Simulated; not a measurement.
# Se2Y2, a composed functional: a self-consistent calculation at fixed positions

Program: an electronic-structure code (development build), plane waves with its own PAW datasets. The cell is strained, with displaced atoms. It was generated, and needn't be a real material.

## Input

Lengths are in Å, energies in eV and positions fractional. Keys for the starting density, mixing and convergence are left out.

```yaml
crystal:
  lattice:
    - [-2.870384, -0.082206, 2.95705]
    - [2.921708, 0.120265, 3.008374]
    - [0.202471, 5.948155, 0.038059]
  atoms:
    - { symbol: Se, position: [0.012894, 0.968524, 0.961818] }
    - { symbol: Se, position: [0.439376, 0.503375, 0.458976] }
    - { symbol: "Y", position: [0.950167, 0.028602, 0.508789] }
    - { symbol: "Y", position: [0.551278, 0.464958, 0.946032] }
kpoints:
  mp_grid: { grid: [5, 4, 3], shift: [0.5, 0.0, 0.0] }
magnetization:
  spin_polarized: false
scf:
  occupations: { method: fermi_dirac, width: 0.0209 }
  lower_state_search: "off"
hamiltonian:
  pseudopotentials: { kind: paw }
  xc: { exchange: r2scan, correlation: pbe }
basis:
  ecutwfc: 500
```

## Result

- Free energy: -18681.5544 eV per cell, -4670.3886 eV per atom (its zero depends on the PAW datasets)
- Energy extrapolated to zero smearing: -18681.5528 eV per cell
- Valence electrons: 54
- k-points at the start of the run: 31
- Spin: not polarised

Electrons near each atom are the smooth valence density's integral over a sphere (radii in Å: Se 1.40, Y 1.40). The spheres may overlap, only waves up to 11 Å⁻¹ are summed, and the values aren't ionic charges.

| Atom | Electrons |
|---|---|
| Se 1 | 15.27 |
| Se 2 | 15.22 |
| Y 3 | 8.85 |
| Y 4 | 8.83 |

Long-wave Fourier components of the smooth valence density, as its integral over the cell times exp(-iG·r), in electrons:

| h k l | d, Å | Re | Im |
|---|---|---|---|
| 0 0 1 | 5.937 | -0.42 | 3.18 |
| 0 1 0 | 4.186 | -0.20 | -0.01 |
| 1 0 0 | 4.117 | 0.92 | -1.43 |
| 0 1 1 | 3.519 | 11.4 | 6.13 |
| 1 0 -1 | 3.450 | 12.7 | -0.75 |
| 0 1 -1 | 3.332 | 11.3 | -2.29 |
| 1 0 1 | 3.320 | 9.39 | 7.25 |
| 1 1 0 | 2.982 | 31.3 | 5.24 |
| 0 0 2 | 2.969 | 28.2 | 13.0 |
| 1 -1 0 | 2.891 | 28.6 | 1.02 |
| 1 1 1 | 2.678 | 1.11 | -1.55 |
| 1 -1 -1 | 2.672 | -2.21 | -12.3 |
| 1 1 -1 | 2.652 | -0.37 | -5.06 |
| 1 -1 1 | 2.531 | 2.32 | -8.84 |

This state isn't known to be the ground state.
